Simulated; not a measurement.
# Ni4Si2O8, PBE: a self-consistent calculation at fixed positions

Program: an electronic-structure code (development build), plane waves with its own PAW datasets. The cell is strained, with displaced atoms. It was generated, and needn't be a real material.

## Input

Lengths are in Å, energies in eV and positions fractional. Keys for the starting density, mixing and convergence are left out.

```yaml
crystal:
  lattice:
    - [0.058546, 4.148995, 4.036887]
    - [4.004223, -0.038571, 4.134005]
    - [3.954257, 4.196146, 0.011395]
  atoms:
    - { symbol: Ni, position: [0.606793, 0.624695, 0.634713] }
    - { symbol: Ni, position: [0.150686, 0.641934, 0.600229] }
    - { symbol: Ni, position: [0.622111, 0.629298, 0.116875] }
    - { symbol: Ni, position: [0.608005, 0.152356, 0.579829] }
    - { symbol: Si, position: [0.970489, 0.998819, 0.006699] }
    - { symbol: Si, position: [0.242905, 0.257733, 0.247113] }
    - { symbol: O, position: [0.381472, 0.378084, 0.37384] }
    - { symbol: O, position: [0.351576, 0.896034, 0.88828] }
    - { symbol: O, position: [0.416263, 0.325391, 0.879978] }
    - { symbol: O, position: [0.89065, 0.366101, 0.868096] }
    - { symbol: O, position: [0.869039, 0.395013, 0.374221] }
    - { symbol: O, position: [0.915401, 0.895941, 0.829401] }
    - { symbol: O, position: [0.373295, 0.89031, 0.355026] }
    - { symbol: O, position: [0.852817, 0.888999, 0.349508] }
kpoints:
  mp_grid: { grid: [4, 4, 4], shift: [0.0, 0.5, 0.5] }
magnetization:
  spin_polarized: false
scf:
  occupations: { method: fermi_dirac }
  lower_state_search: "off"
hamiltonian:
  pseudopotentials: { kind: paw }
  xc: pbe
basis:
  ecutwfc: 420
```

## Result

- Free energy: -29166.7070 eV per cell, -2083.3362 eV per atom (its zero depends on the PAW datasets)
- Energy extrapolated to zero smearing: -29166.4164 eV per cell
- Valence electrons: 128
- k-points at the start of the run: 32
- Spin: not polarised

Electrons near each atom are the smooth valence density's integral over a sphere (radii in Å: Ni 1.38, Si 1.40, O 0.95). The spheres may overlap, only waves up to 11 Å⁻¹ are summed, and the values aren't ionic charges.

| Atom | Electrons |
|---|---|
| Ni 1 | 17.78 |
| Ni 2 | 17.97 |
| Ni 3 | 17.79 |
| Ni 4 | 18.22 |
| Si 5 | 6.33 |
| Si 6 | 5.27 |
| O 7 | 5.78 |
| O 8 | 5.70 |
| O 9 | 5.75 |
| O 10 | 5.71 |
| O 11 | 5.77 |
| O 12 | 5.82 |
| O 13 | 5.76 |
| O 14 | 5.84 |

Long-wave Fourier components of the smooth valence density, as its integral over the cell times exp(-iG·r), in electrons:

| h k l | d, Å | Re | Im |
|---|---|---|---|
| 0 1 0 | 4.771 | -18.1 | 17.5 |
| 1 1 1 | 4.715 | -18.1 | -19.6 |
| 0 0 1 | 4.691 | -22.7 | 15.5 |
| 1 0 0 | 4.621 | -24.2 | 15.9 |
| 1 0 1 | 4.191 | 5.87 | 1.68 |
| 1 1 0 | 4.078 | 7.32 | -0.51 |
| 0 1 1 | 3.949 | 1.28 | -0.12 |
| 0 1 -1 | 2.954 | 2.66 | 2.13 |
| 2 1 1 | 2.893 | 1.39 | 8.82 |
| 1 1 2 | 2.878 | 0.09 | 3.71 |
| 1 2 1 | 2.876 | 1.01 | -2.43 |
| 1 -1 0 | 2.870 | 1.47 | -4.29 |
| 1 0 -1 | 2.799 | 1.09 | 1.14 |
| 1 -1 1 | 2.526 | 23.4 | -12.2 |

This state isn't known to be the ground state.
